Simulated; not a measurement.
# SrCd2Sn2, PBE0: a self-consistent calculation at fixed positions

Program: an electronic-structure code (development build), plane waves with its own PAW datasets. The cell is a known structure type with other elements put in, then strained and with its atoms displaced. It was generated, and needn't be a real material.

## Input

Lengths are in Å, energies in eV and positions fractional. Keys for the starting density, mixing and convergence are left out.

```yaml
crystal:
  lattice:
    - [2.213027, 3.955873, 0.037315]
    - [-2.276417, 3.992471, 0.026955]
    - [0.017209, 0.061637, 8.017138]
  atoms:
    - { symbol: Sr, position: [0.999042, 0.976299, 0.997277] }
    - { symbol: Cd, position: [0.332776, 0.334472, 0.615703] }
    - { symbol: Cd, position: [0.654199, 0.732671, 0.416351] }
    - { symbol: Sn, position: [0.272419, 0.44788, 0.267691] }
    - { symbol: Sn, position: [0.663788, 0.587311, 0.741195] }
kpoints:
  mp_grid: { grid: [3, 3, 1], shift: [0, 0, 0] }
magnetization:
  spin_polarized: false
scf:
  occupations: { method: fermi_dirac, width: 0.0126 }
hamiltonian:
  pseudopotentials: { kind: paw }
  xc: pbe0
basis:
  ecutwfc: 420
```

## Result

The hybrid ran on the mesh above. Its free energy and density were then corrected to a 5×5×3 mesh, by adding the change that a PBE run showed between the two meshes.

- Free energy: -32116.8097 eV per cell, -6423.3619 eV per atom (its zero depends on the PAW datasets)
- Valence electrons: 78
- k-points at the start of the run: 5
- Spin: not polarised

Electrons near each atom are the smooth valence density's integral over a sphere (radii in Å: Sr 1.40, Cd 1.40, Sn 1.40). The spheres may overlap, only waves up to 11 Å⁻¹ are summed, and the values aren't ionic charges.

| Atom | Electrons |
|---|---|
| Sr 1 | 8.03 |
| Cd 2 | 18.91 |
| Cd 3 | 18.87 |
| Sn 4 | 12.32 |
| Sn 5 | 12.43 |

Long-wave Fourier components of the smooth valence density, as its integral over the cell times exp(-iG·r), in electrons:

| h k l | d, Å | Re | Im |
|---|---|---|---|
| 0 0 1 | 8.016 | -23.7 | 3.27 |
| 0 0 2 | 4.008 | -4.04 | -0.66 |
| 1 1 0 | 3.973 | -15.6 | 4.13 |
| 0 1 0 | 3.936 | -21.7 | 4.96 |
| 1 0 0 | 3.882 | -17.1 | -1.94 |
| 1 1 1 | 3.583 | 25.9 | 1.59 |
| 0 1 1 | 3.538 | 21.8 | -5.58 |
| 1 1 -1 | 3.538 | 15.9 | -3.38 |
| 0 1 -1 | 3.528 | 5.59 | 0.97 |
| 1 0 1 | 3.510 | 16.1 | -4.42 |
| 1 0 -1 | 3.478 | 20.7 | 3.69 |
| 1 1 2 | 2.844 | 16.1 | -4.28 |
| 0 1 2 | 2.814 | -4.74 | 8.62 |
| 1 0 2 | 2.805 | -13.0 | 5.24 |

This state isn't known to be the ground state.
